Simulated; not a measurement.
# BiKS2, a composed functional: a self-consistent calculation at fixed positions

Program: an electronic-structure code (development build), plane waves with its own PAW datasets. The cell is strained, with displaced atoms. It was generated, and needn't be a real material.

## Input

Lengths are in Å, energies in eV and positions fractional. Keys for the starting density, mixing and convergence are left out.

```yaml
crystal:
  lattice:
    - [2.111545, 3.608832, -0.01178]
    - [-2.129772, 3.619356, 0.009298]
    - [-0.031515, -2.411952, 7.519613]
  atoms:
    - { symbol: Bi, position: [0.9999, 0.018682, 0.995778] }
    - { symbol: K, position: [0.509588, 0.440602, 0.496312] }
    - { symbol: S, position: [0.729606, 0.752163, 0.221754] }
    - { symbol: S, position: [0.245742, 0.243384, 0.780657] }
kpoints:
  mp_grid: { grid: [5, 5, 3], shift: [0.5, 0.0, 0.0] }
magnetization:
  spin_polarized: false
scf:
  occupations: { method: gaussian, width: 0.0172 }
  lower_state_search: "off"
hamiltonian:
  pseudopotentials: { kind: paw }
  xc: { exchange: { rpw86: 0.39, rpbe: 0.61 }, correlation: pbe }
basis:
  ecutwfc: 420
```

## Result

- Free energy: -15809.4220 eV per cell, -3952.3555 eV per atom (its zero depends on the PAW datasets)
- Energy extrapolated to zero smearing: -15809.4220 eV per cell
- Valence electrons: 36
- k-points at the start of the run: 38
- Spin: not polarised

Electrons near each atom are the smooth valence density's integral over a sphere (radii in Å: Bi 1.40, K 1.40, S 1.32). The spheres may overlap, only waves up to 11 Å⁻¹ are summed, and the values aren't ionic charges.

| Atom | Electrons |
|---|---|
| Bi 1 | 12.54 |
| K 2 | 7.85 |
| S 3 | 5.22 |
| S 4 | 5.25 |

Long-wave Fourier components of the smooth valence density, as the integral over the cell of the density times exp(-iG·r), in electrons:

| h k l | d, Å | Re | Im |
|---|---|---|---|
| 0 0 1 | 7.519 | 7.21 | 0.13 |
| 0 0 2 | 3.759 | 8.66 | 0.88 |
| 0 1 0 | 3.623 | 3.95 | -3.20 |
| 1 0 0 | 3.598 | 3.05 | 0.35 |
| 1 1 -1 | 3.569 | 2.39 | -3.03 |
| 1 0 -1 | 3.482 | 8.07 | -1.27 |
| 0 1 -1 | 3.478 | 7.73 | 0.53 |
| 1 1 0 | 3.441 | 7.68 | 0.11 |
| 0 1 1 | 3.085 | 18.3 | 1.31 |
| 1 0 1 | 3.052 | 18.4 | 0.41 |
| 1 1 -2 | 3.044 | 17.9 | 0.59 |
| 1 0 -2 | 2.850 | 1.11 | -0.01 |
| 0 1 -2 | 2.834 | 0.89 | -2.84 |
| 1 1 1 | 2.820 | 1.83 | -2.31 |

This state isn't known to be the ground state.
